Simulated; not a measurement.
# F11K2Nb2, a composed functional +U: a self-consistent calculation at fixed positions

Program: an electronic-structure code (development build), plane waves with its own PAW datasets. The cell is a crystal's, with a point defect. It was generated, and needn't be a real material.

## Input

Lengths are in Å, energies in eV and positions fractional. Keys for the starting density, mixing and convergence are left out.

```yaml
crystal:
  lattice:
    - [5.297077, -0.030753, -0.042032]
    - [-0.030753, 5.239992, -0.000161]
    - [-0.081548, -0.000313, 10.218034]
  atoms:
    - { symbol: F, position: [0.268705, 0.151941, 0.112152] }
    - { symbol: F, position: [0.115883, 0.710016, 0.892567] }
    - { symbol: F, position: [0.862153, 0.28144, 0.888332] }
    - { symbol: F, position: [0.711659, 0.134152, 0.611459] }
    - { symbol: F, position: [0.872642, 0.721988, 0.392814] }
    - { symbol: F, position: [0.240472, 0.896169, 0.60325] }
    - { symbol: F, position: [0.138555, 0.260652, 0.385331] }
    - { symbol: F, position: [0.278783, 0.694978, 0.24217] }
    - { symbol: F, position: [0.728907, 0.709909, 0.7475] }
    - { symbol: F, position: [0.709581, 0.282697, 0.261428] }
    - { symbol: F, position: [0.282144, 0.28577, 0.739744] }
    - { symbol: K, position: [0.496265, 0.50374, 0.999771] }
    - { symbol: K, position: [0.496374, 0.51368, 0.498066] }
    - { symbol: Nb, position: [0.996424, 0.006406, 0.248176] }
    - { symbol: Nb, position: [0.987412, 0.001855, 0.753079] }
kpoints:
  mp_grid: { grid: [4, 4, 2], shift: [0.0, 0.0, 0.5] }
magnetization:
  spin_polarized: false
scf:
  occupations: { method: fermi_dirac }
  lower_state_search: "off"
hamiltonian:
  pseudopotentials: { kind: paw }
  xc: { exchange: r2scan, correlation: pbe }
  hubbard: { projectors: atomic, sites: [{ species: Nb, l: d, u_eff: 1.71 }] }
basis:
  ecutwfc: 500
```

## Result

- Free energy: -21123.9365 eV per cell, -1408.2624 eV per atom (its zero depends on the PAW datasets)
- Energy extrapolated to zero smearing: -21123.8444 eV per cell
- Valence electrons: 121
- k-points at the start of the run: 16
- Spin: not polarised

Electrons near each atom are the smooth valence density's integral over a sphere (radii in Å: F 0.96, K 1.40, Nb 1.40). The spheres may overlap, only waves up to 11 Å⁻¹ are summed, and the values aren't ionic charges.

| Atom | Electrons |
|---|---|
| F 1 | 6.69 |
| F 2 | 6.68 |
| F 3 | 6.68 |
| F 4 | 6.66 |
| F 5 | 6.67 |
| F 6 | 6.66 |
| F 7 | 6.67 |
| F 8 | 6.67 |
| F 9 | 6.70 |
| F 10 | 6.68 |
| F 11 | 6.68 |
| K 12 | 7.84 |
| K 13 | 7.84 |
| Nb 14 | 10.74 |
| Nb 15 | 10.73 |

Eigenvalues of the Hubbard occupation matrices (for one spin):

- Nb 14 4d: 0.25 0.30 0.36 0.45 0.59
- Nb 15 4d: 0.34 0.35 0.36 0.45 0.49

Long-wave Fourier components of the smooth valence density, as its integral over the cell times exp(-iG·r), in electrons:

| h k l | d, Å | Re | Im |
|---|---|---|---|
| 0 0 1 | 10.217 | -5.95 | 3.97 |
| 1 0 0 | 5.296 | 16.1 | -6.02 |
| 0 1 0 | 5.240 | 7.15 | -6.56 |
| 0 0 2 | 5.109 | -22.3 | 6.20 |
| 1 0 -1 | 4.733 | 7.02 | -5.13 |
| 1 0 1 | 4.672 | -4.94 | -4.14 |
| 0 1 -1 | 4.663 | -1.96 | -6.11 |
| 0 1 1 | 4.662 | -8.48 | 0.07 |
| 1 -1 0 | 3.747 | 22.2 | -5.52 |
| 1 0 -2 | 3.707 | -11.6 | -20.5 |
| 1 1 0 | 3.703 | 27.2 | -0.59 |
| 0 1 -2 | 3.658 | -14.5 | 17.4 |
| 0 1 2 | 3.657 | -24.1 | -14.3 |
| 1 0 2 | 3.648 | -28.0 | 15.8 |

This state isn't known to be the ground state.
